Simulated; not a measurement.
# TiAs, r2SCAN: a self-consistent calculation at fixed positions

Program: an electronic-structure code (development build), plane waves with its own PAW datasets. The cell is a known structure type with other elements put in, at an estimated volume. It was generated, and needn't be a real material.

## Input

Lengths are in Å, energies in eV and positions fractional. Keys for the starting density, mixing and convergence are left out.

```yaml
crystal:
  lattice:
    - [0.0, 2.6836672, 2.6836672]
    - [2.6836672, 0.0, 2.6836672]
    - [2.6836672, 2.6836672, 0.0]
  atoms:
    - { symbol: Ti, position: [0.0, 0.0, 0.0], spin: 1.0 }
    - { symbol: As, position: [0.5, 0.5, 0.5] }
kpoints:
  mp_grid: { grid: [6, 6, 6], shift: [0.0, 0.0, 0.0] }
magnetization:
  spin_polarized: true
scf:
  occupations: { method: fermi_dirac }
hamiltonian:
  pseudopotentials: { kind: paw }
  xc: r2scan
basis:
  ecutwfc: 500
```

## Result

- Free energy: -7370.7641 eV per cell, -3685.3820 eV per atom (its zero depends on the PAW datasets)
- Energy extrapolated to zero smearing: -7370.7341 eV per cell
- Valence electrons: 27
- k-points at the start of the run: 16
- Spin: collinear
- Total spin moment of the cell: about 0.0 μB

Electrons near each atom are the smooth valence density's integral over a sphere (radii in Å: Ti 1.40, As 1.40). The spheres may overlap, only waves up to 11 Å⁻¹ are summed, and the values aren't ionic charges. The spin moments are the program's own, from other spheres that don't overlap.

| Atom | Electrons | Spin moment, μB |
|---|---|---|
| Ti 1 | 10.70 | 0.02 |
| As 2 | 14.30 | 0.00 |

Long-wave Fourier components of the smooth valence density, as the integral over the cell of the density times exp(-iG·r), in electrons:

| h k l | d, Å | Re | Im |
|---|---|---|---|
| 0 1 0 | 3.099 | -2.92 | 0.00 |
| 1 0 0 | 3.099 | -2.92 | 0.00 |
| 1 1 1 | 3.099 | -2.92 | 0.00 |
| 0 0 1 | 3.099 | -2.92 | 0.00 |
| 0 1 1 | 2.684 | 15.9 | 0.00 |
| 1 0 1 | 2.684 | 15.9 | 0.00 |
| 1 1 0 | 2.684 | 15.9 | 0.00 |
| 1 2 1 | 1.898 | 11.2 | 0.00 |
| 2 1 1 | 1.898 | 11.2 | 0.00 |
| 0 1 -1 | 1.898 | 11.2 | 0.00 |
| 1 0 -1 | 1.898 | 11.2 | 0.00 |
| 1 1 2 | 1.898 | 11.2 | 0.00 |
| 1 -1 0 | 1.898 | 11.2 | 0.00 |
| 0 1 2 | 1.618 | -2.04 | 0.00 |

This state isn't known to be the ground state.
